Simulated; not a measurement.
# Sr2Sn2, PBE: a self-consistent calculation at fixed positions

Program: an electronic-structure code (development build), plane waves with its own PAW datasets. The cell matches entry 2310469 of the Crystallography Open Database, at 0.977 times its volume per atom.

## Input

Lengths are in Å, energies in eV and positions fractional. Keys for the starting density, mixing and convergence are left out.

```yaml
crystal:
  lattice:
    - [4.99393, 0.0, 0.0]
    - [2.496965, -5.953424, 0.0]
    - [0.0, 0.0, -4.458122]
  atoms:
    - { symbol: Sr, position: [0.132, 0.736, 0.75] }
    - { symbol: Sr, position: [0.868, 0.264, 0.25] }
    - { symbol: Sn, position: [0.422, 0.156, 0.75] }
    - { symbol: Sn, position: [0.578, 0.844, 0.25] }
kpoints:
  mp_grid: { grid: [4, 3, 4], shift: [0.0, 0.5, 0.0] }
magnetization:
  spin_polarized: false
scf:
  occupations: { method: fermi_dirac }
  lower_state_search: "off"
hamiltonian:
  pseudopotentials: { kind: paw }
  xc: pbe
basis:
  ecutwfc: 420
```

## Result

- Free energy: -19139.4722 eV per cell, -4784.8680 eV per atom (its zero depends on the PAW datasets)
- Energy extrapolated to zero smearing: -19139.4400 eV per cell
- Valence electrons: 48
- k-points at the start of the run: 21
- Spin: not polarised

Electrons near each atom are the smooth valence density's integral over a sphere (radii in Å: Sr 1.40, Sn 1.40). The spheres may overlap, only waves up to 11 Å⁻¹ are summed, and the values aren't ionic charges.

| Atom | Electrons |
|---|---|
| Sr 1 | 8.04 |
| Sr 2 | 8.04 |
| Sn 3 | 12.35 |
| Sn 4 | 12.35 |

Long-wave Fourier components of the smooth valence density, as its integral over the cell times exp(-iG·r), in electrons:

| h k l | d, Å | Re | Im |
|---|---|---|---|
| 0 1 0 | 5.953 | 12.0 | 0.00 |
| 1 0 0 | 4.605 | -9.96 | 0.00 |
| 1 1 0 | 4.605 | -9.96 | 0.00 |
| 0 1 1 | 3.568 | 4.76 | 0.00 |
| 0 1 -1 | 3.568 | -4.76 | 0.00 |
| 1 0 1 | 3.203 | 15.5 | 0.00 |
| 1 0 -1 | 3.203 | -15.5 | 0.00 |
| 1 1 1 | 3.203 | -15.5 | 0.00 |
| 1 1 -1 | 3.203 | 15.5 | 0.00 |
| 1 2 0 | 3.107 | -9.29 | 0.00 |
| 1 -1 0 | 3.107 | -9.30 | 0.00 |
| 0 2 0 | 2.977 | -15.3 | 0.00 |
| 1 2 1 | 2.549 | -18.3 | 0.00 |
| 1 2 -1 | 2.549 | 18.3 | 0.00 |

This state isn't known to be the ground state.
